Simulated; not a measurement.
# Tm2Cl4, r2SCAN: a self-consistent calculation at fixed positions

Program: an electronic-structure code (development build), plane waves with its own PAW datasets. The cell is a known structure type with other elements put in, at an estimated volume. It was generated, and needn't be a real material.

## Input

Lengths are in Å, energies in eV and positions fractional. Keys for the starting density, mixing and convergence are left out.

```yaml
crystal:
  lattice:
    - [3.25288173, 3.25288173, 0.0]
    - [-3.25288173, 3.25288173, 0.0]
    - [0.0, 0.0, 6.50576347]
  atoms:
    - { symbol: Tm, position: [0.0, 0.0, 0.0], spin: 1.0 }
    - { symbol: Tm, position: [0.5, 0.5, 0.5], spin: -1.0 }
    - { symbol: Cl, position: [0.5, 0.0, 0.25] }
    - { symbol: Cl, position: [0.0, 0.5, 0.75] }
    - { symbol: Cl, position: [0.5, 0.0, 0.75] }
    - { symbol: Cl, position: [0.0, 0.5, 0.25] }
kpoints:
  mp_grid: { grid: [4, 4, 3], shift: [0.5, 0.5, 0.5] }
magnetization:
  spin_polarized: true
scf:
  occupations: { method: gaussian, width: 0.0124 }
hamiltonian:
  pseudopotentials: { kind: paw }
  xc: r2scan
basis:
  ecutwfc: 500
```

## Result

- Free energy: -30194.7094 eV per cell, -5032.4516 eV per atom (its zero depends on the PAW datasets)
- Energy extrapolated to zero smearing: -30194.7094 eV per cell
- Valence electrons: 74
- k-points at the start of the run: 6
- Spin: collinear
- Total spin moment of the cell: about 0.0 μB

Electrons near each atom are the smooth valence density's integral over a sphere (radii in Å: Tm 1.40, Cl 1.28). The spheres may overlap, only waves up to 11 Å⁻¹ are summed, and the values aren't ionic charges. The spin moments are the program's own, from other spheres that don't overlap.

| Atom | Electrons | Spin moment, μB |
|---|---|---|
| Tm 1 | 20.81 | 1.05 |
| Tm 2 | 20.81 | -1.05 |
| Cl 3 | 6.33 | 0.00 |
| Cl 4 | 6.33 | 0.00 |
| Cl 5 | 6.33 | 0.00 |
| Cl 6 | 6.33 | 0.00 |

Long-wave Fourier components of the smooth valence density, as the integral over the cell of the density times exp(-iG·r), in electrons:

| h k l | d, Å | Re | Im |
|---|---|---|---|
| 0 1 1 | 3.756 | 35.4 | 0.00 |
| 0 1 -1 | 3.756 | 35.4 | 0.00 |
| 1 0 1 | 3.756 | 35.4 | 0.00 |
| 1 0 -1 | 3.756 | 35.4 | 0.00 |
| 0 0 2 | 3.253 | 17.4 | 0.00 |
| 1 1 0 | 3.253 | 17.4 | 0.00 |
| 1 -1 0 | 3.253 | 17.4 | 0.00 |
| 1 1 2 | 2.300 | 35.2 | 0.00 |
| 1 1 -2 | 2.300 | 35.2 | 0.00 |
| 1 -1 2 | 2.300 | 35.2 | 0.00 |
| 1 -1 -2 | 2.300 | 35.2 | 0.00 |
| 0 2 0 | 2.300 | 35.2 | 0.00 |
| 2 0 0 | 2.300 | 35.2 | 0.00 |
| 0 1 3 | 1.962 | 23.1 | 0.00 |

This state isn't known to be the ground state. An open f shell has many self-consistent states, and a run often ends in a higher one.
